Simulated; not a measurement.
# Fe3Ni9, PBE: a self-consistent calculation at fixed positions

Program: an electronic-structure code (development build), plane waves with its own PAW datasets. The cell is a slab in vacuum. It was generated, and needn't be a real material.

## Input

Lengths are in Å, energies in eV and positions fractional. Keys for the starting density, mixing and convergence are left out.

```yaml
crystal:
  lattice:
    - [3.606552, 0.0, 0.0]
    - [-0.005156, -3.60248, 0.0]
    - [0.0, 0.0, 20.393256]
  atoms:
    - { symbol: Fe, position: [0.987805, 0.983885, 0.131895] }
    - { symbol: Fe, position: [0.99262, 0.006506, 0.30715] }
    - { symbol: Fe, position: [0.993338, 0.006249, 0.487174] }
    - { symbol: Ni, position: [0.007827, 0.482186, 0.041313] }
    - { symbol: Ni, position: [0.97109, 0.500897, 0.217443] }
    - { symbol: Ni, position: [0.970757, 0.497048, 0.392466] }
    - { symbol: Ni, position: [0.494169, 0.496335, 0.137116] }
    - { symbol: Ni, position: [0.487981, 0.51644, 0.306908] }
    - { symbol: Ni, position: [0.487587, 0.494289, 0.486412] }
    - { symbol: Ni, position: [0.515089, 0.002656, 0.042234] }
    - { symbol: Ni, position: [0.496707, 0.010107, 0.22563] }
    - { symbol: Ni, position: [0.491768, 0.994158, 0.398832] }
kpoints:
  mp_grid: { grid: [5, 5, 1], shift: [0.5, 0.0, 0.0] }
magnetization:
  spin_polarized: false
scf:
  occupations: { method: fermi_dirac }
  lower_state_search: "off"
hamiltonian:
  pseudopotentials: { kind: paw }
  xc: pbe
basis:
  ecutwfc: 420
```

## Result

- Free energy: -65992.2345 eV per cell, -5499.3529 eV per atom (its zero depends on the PAW datasets)
- Energy extrapolated to zero smearing: -65991.6182 eV per cell
- Valence electrons: 210
- k-points at the start of the run: 13
- Spin: not polarised

Electrons near each atom are the smooth valence density's integral over a sphere (radii in Å: Fe 1.40, Ni 1.38). The spheres may overlap, only waves up to 11 Å⁻¹ are summed, and the values aren't ionic charges.

| Atom | Electrons |
|---|---|
| Fe 1 | 15.75 |
| Fe 2 | 15.85 |
| Fe 3 | 15.40 |
| Ni 4 | 17.38 |
| Ni 5 | 17.86 |
| Ni 6 | 17.75 |
| Ni 7 | 17.76 |
| Ni 8 | 17.84 |
| Ni 9 | 17.46 |
| Ni 10 | 17.40 |
| Ni 11 | 17.87 |
| Ni 12 | 17.73 |

Long-wave Fourier components of the smooth valence density, as its integral over the cell times exp(-iG·r), in electrons:

| h k l | d, Å | Re | Im |
|---|---|---|---|
| 0 0 1 | 20.393 | -10.5 | -126 |
| 0 0 2 | 10.197 | 10.1 | -1.57 |
| 0 0 3 | 6.798 | -9.30 | -36.9 |
| 0 0 4 | 5.098 | 15.7 | -3.72 |
| 0 0 5 | 4.079 | -5.32 | -24.7 |
| 1 0 0 | 3.607 | -6.90 | 4.24 |
| 0 1 0 | 3.603 | -6.47 | -1.56 |
| 1 0 1 | 3.551 | 6.48 | 5.03 |
| 1 0 -1 | 3.551 | -0.41 | -3.51 |
| 0 1 1 | 3.548 | 1.07 | 3.55 |
| 0 1 -1 | 3.548 | 0.36 | -5.28 |
| 1 0 2 | 3.400 | 0.63 | -2.24 |
| 1 0 -2 | 3.400 | 0.05 | -0.55 |
| 0 0 6 | 3.399 | 13.4 | -14.2 |

This state isn't known to be the ground state.
